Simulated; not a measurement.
# La6I6Ru2, a composed functional: a self-consistent calculation at fixed positions

Program: an electronic-structure code (development build), plane waves with its own PAW datasets. The cell is strained, with displaced atoms. It was generated, and needn't be a real material.

## Input

Lengths are in Å, energies in eV and positions fractional. Keys for the starting density, mixing and convergence are left out.

```yaml
crystal:
  lattice:
    - [9.59777308, 0.01212752, -0.00787632]
    - [0.00564242, 4.47117661, -0.00124197]
    - [-0.77629318, -0.00453154, 12.82756019]
  atoms:
    - { symbol: La, position: [0.10116466, 0.24180709, 0.88816255] }
    - { symbol: La, position: [0.89715388, 0.74538351, 0.10720095] }
    - { symbol: La, position: [0.11296821, 0.26263782, 0.34376081] }
    - { symbol: La, position: [0.88057446, 0.74018422, 0.65677178] }
    - { symbol: La, position: [0.32087502, 0.73502858, 0.11850008] }
    - { symbol: La, position: [0.67469203, 0.24558376, 0.87568541] }
    - { symbol: I, position: [0.39164353, 0.74834622, 0.8681441] }
    - { symbol: I, position: [0.60919261, 0.23741746, 0.15038187] }
    - { symbol: I, position: [0.37435177, 0.74697707, 0.37220091] }
    - { symbol: I, position: [0.61409162, 0.26732493, 0.61731635] }
    - { symbol: I, position: [0.1356087, 0.2427482, 0.617007] }
    - { symbol: I, position: [0.86339374, 0.75746024, 0.38642244] }
    - { symbol: Ru, position: [0.11211608, 0.24949355, 0.12366261] }
    - { symbol: Ru, position: [0.88874388, 0.7284805, 0.88099481] }
kpoints:
  mp_grid: { grid: [2, 4, 2], shift: [0.0, 0.5, 0.5] }
magnetization:
  spin_polarized: false
scf:
  occupations: { method: fermi_dirac }
  lower_state_search: "off"
hamiltonian:
  pseudopotentials: { kind: paw }
  xc: { exchange: r2scan, correlation: pbesol }
basis:
  ecutwfc: 500
```

## Result

- Free energy: -94690.2269 eV per cell, -6763.5876 eV per atom (its zero depends on the PAW datasets)
- Energy extrapolated to zero smearing: -94690.1553 eV per cell
- Valence electrons: 200
- k-points at the start of the run: 8
- Spin: not polarised

Electrons near each atom are the smooth valence density's integral over a sphere (radii in Å: La 1.40, I 1.40, Ru 1.40). The spheres may overlap, only waves up to 11 Å⁻¹ are summed, and the values aren't ionic charges.

| Atom | Electrons |
|---|---|
| La 1 | 8.19 |
| La 2 | 8.20 |
| La 3 | 8.18 |
| La 4 | 8.16 |
| La 5 | 8.17 |
| La 6 | 8.15 |
| I 7 | 15.15 |
| I 8 | 15.12 |
| I 9 | 15.14 |
| I 10 | 15.12 |
| I 11 | 15.14 |
| I 12 | 15.14 |
| Ru 13 | 15.18 |
| Ru 14 | 15.17 |

Long-wave Fourier components of the smooth valence density, as its integral over the cell times exp(-iG·r), in electrons:

| h k l | d, Å | Re | Im |
|---|---|---|---|
| 0 0 1 | 12.827 | 14.4 | -1.55 |
| 1 0 0 | 9.580 | 17.6 | -0.52 |
| 1 0 -1 | 7.911 | 12.5 | -1.69 |
| 1 0 1 | 7.460 | -11.2 | -0.43 |
| 0 0 2 | 6.413 | -2.64 | 0.77 |
| 1 0 -2 | 5.487 | 2.37 | -0.33 |
| 1 0 2 | 5.185 | 6.62 | -0.01 |
| 2 0 0 | 4.790 | 4.89 | -0.09 |
| 2 0 -1 | 4.580 | 1.76 | 0.73 |
| 0 1 0 | 4.471 | -2.47 | 0.00 |
| 2 0 1 | 4.400 | 6.52 | 2.93 |
| 0 0 3 | 4.276 | -9.09 | 5.15 |
| 0 1 -1 | 4.223 | -3.90 | 3.91 |
| 0 1 1 | 4.221 | 3.71 | 0.04 |

This state isn't known to be the ground state.
